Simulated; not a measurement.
# Cl6Cs2Nb2, PBEsol: a self-consistent calculation at fixed positions

Program: an electronic-structure code (development build), plane waves with its own PAW datasets. The cell is a known structure type with other elements put in, at an estimated volume. It was generated, and needn't be a real material.

## Input

Lengths are in Å, energies in eV and positions fractional. Keys for the starting density, mixing and convergence are left out.

```yaml
crystal:
  lattice:
    - [3.593186, 6.223579, 0.0]
    - [-3.593186, 6.223579, 0.0]
    - [0.0, 0.0, 5.995271]
  atoms:
    - { symbol: Cl, position: [0.1571, 0.1571, 0.25] }
    - { symbol: Cl, position: [0.8429, 0.3142, 0.75] }
    - { symbol: Cl, position: [0.6858, 0.1571, 0.25] }
    - { symbol: Cl, position: [0.8429, 0.8429, 0.75] }
    - { symbol: Cl, position: [0.1571, 0.6858, 0.25] }
    - { symbol: Cl, position: [0.3142, 0.8429, 0.75] }
    - { symbol: Cs, position: [0.6667, 0.6666, 0.25] }
    - { symbol: Cs, position: [0.3334, 0.3333, 0.75] }
    - { symbol: Nb, position: [0.0, 0.0, 0.0] }
    - { symbol: Nb, position: [0.0, 0.0, 0.5] }
kpoints:
  mp_grid: { grid: [3, 3, 3], shift: [0.0, 0.0, 0.5] }
magnetization:
  spin_polarized: false
scf:
  occupations: { method: fermi_dirac }
  lower_state_search: "off"
hamiltonian:
  pseudopotentials: { kind: paw }
  xc: pbesol
basis:
  ecutwfc: 420
```

## Result

- Free energy: -26539.9960 eV per cell, -2653.9996 eV per atom (its zero depends on the PAW datasets)
- Energy extrapolated to zero smearing: -26539.7352 eV per cell
- Valence electrons: 86
- k-points at the start of the run: 8
- Spin: not polarised

Electrons near each atom are the smooth valence density's integral over a sphere (radii in Å: Cl 1.28, Cs 1.40, Nb 1.40). The spheres may overlap, only waves up to 11 Å⁻¹ are summed, and the values aren't ionic charges.

| Atom | Electrons |
|---|---|
| Cl 1 | 6.31 |
| Cl 2 | 6.31 |
| Cl 3 | 6.31 |
| Cl 4 | 6.31 |
| Cl 5 | 6.31 |
| Cl 6 | 6.31 |
| Cs 7 | 6.68 |
| Cs 8 | 6.68 |
| Nb 9 | 11.58 |
| Nb 10 | 11.58 |

Long-wave Fourier components of the smooth valence density, as its integral over the cell times exp(-iG·r), in electrons:

| h k l | d, Å | Re | Im |
|---|---|---|---|
| 0 1 0 | 6.224 | 23.7 | 0.00 |
| 1 0 0 | 6.224 | 23.7 | 0.00 |
| 1 1 0 | 6.224 | 23.7 | 0.00 |
| 0 1 1 | 4.318 | 1.22 | 0.00 |
| 0 1 -1 | 4.318 | -1.22 | 0.00 |
| 1 0 1 | 4.318 | 1.22 | 0.00 |
| 1 0 -1 | 4.318 | -1.22 | 0.00 |
| 1 1 1 | 4.318 | -1.22 | 0.00 |
| 1 1 -1 | 4.318 | 1.22 | 0.00 |
| 1 -1 0 | 3.593 | 15.9 | -0.01 |
| 1 2 0 | 3.593 | 15.9 | 0.00 |
| 2 1 0 | 3.593 | 15.9 | 0.00 |
| 0 2 0 | 3.112 | 0.20 | 0.00 |
| 2 0 0 | 3.112 | 0.20 | 0.00 |

This state isn't known to be the ground state.
